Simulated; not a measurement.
# K2F6Ti, r2SCAN: a self-consistent calculation at fixed positions

Program: an electronic-structure code (development build), plane waves with its own PAW datasets. The cell is a crystal's, with a point defect. It was generated, and needn't be a real material.

## Input

Lengths are in Å, energies in eV and positions fractional. Keys for the starting density, mixing and convergence are left out.

```yaml
crystal:
  lattice:
    - [2.735352, 5.111755, -0.091974]
    - [-2.740881, 5.114947, -0.214613]
    - [0.099718, -0.143927, 4.597847]
  atoms:
    - { symbol: K, position: [0.328046, 0.313537, 0.690672] }
    - { symbol: K, position: [0.652514, 0.662289, 0.320009] }
    - { symbol: F, position: [0.035494, 0.976064, 0.003968] }
    - { symbol: F, position: [0.144807, 0.155547, 0.233581] }
    - { symbol: F, position: [0.693493, 0.134167, 0.223972] }
    - { symbol: F, position: [0.137846, 0.685785, 0.206557] }
    - { symbol: F, position: [0.311255, 0.829584, 0.800915] }
    - { symbol: F, position: [0.815104, 0.847758, 0.797909] }
    - { symbol: Ti, position: [0.857497, 0.296273, 0.760209] }
kpoints:
  mp_grid: { grid: [4, 4, 4], shift: [0.5, 0.0, 0.5] }
magnetization:
  spin_polarized: false
scf:
  occupations: { method: methfessel_paxton, width: 0.1787 }
  lower_state_search: "off"
hamiltonian:
  pseudopotentials: { kind: paw }
  xc: r2scan
basis:
  ecutwfc: 500
```

## Result

- Free energy: -10439.3719 eV per cell, -1159.9302 eV per atom (its zero depends on the PAW datasets)
- Energy extrapolated to zero smearing: -10439.3687 eV per cell
- Valence electrons: 72
- k-points at the start of the run: 32
- Spin: not polarised

Electrons near each atom are the smooth valence density's integral over a sphere (radii in Å: K 1.40, F 0.96, Ti 1.40). The spheres may overlap, only waves up to 11 Å⁻¹ are summed, and the values aren't ionic charges.

| Atom | Electrons |
|---|---|
| K 1 | 7.88 |
| K 2 | 7.87 |
| F 3 | 6.67 |
| F 4 | 6.69 |
| F 5 | 6.61 |
| F 6 | 6.64 |
| F 7 | 6.66 |
| F 8 | 6.66 |
| Ti 9 | 10.43 |

Long-wave Fourier components of the smooth valence density, as its integral over the cell times exp(-iG·r), in electrons:

| h k l | d, Å | Re | Im |
|---|---|---|---|
| 1 1 0 | 5.106 | 9.07 | -3.02 |
| 1 0 0 | 4.825 | 10.9 | 1.34 |
| 0 1 0 | 4.822 | 9.55 | -1.63 |
| 0 0 1 | 4.588 | 8.76 | 2.25 |
| 1 1 -1 | 3.522 | 7.63 | 1.41 |
| 0 1 -1 | 3.442 | 6.53 | 3.99 |
| 1 0 1 | 3.341 | 8.02 | -1.73 |
| 1 1 1 | 3.313 | 11.0 | 1.63 |
| 1 0 -1 | 3.309 | 10.0 | -1.94 |
| 0 1 1 | 3.217 | 12.2 | 2.70 |
| 2 1 0 | 2.892 | 5.86 | -2.24 |
| 1 2 0 | 2.889 | 2.37 | 1.63 |
| 1 -1 0 | 2.736 | 2.98 | 1.89 |
| 2 2 0 | 2.553 | -14.4 | -6.04 |

This state isn't known to be the ground state.
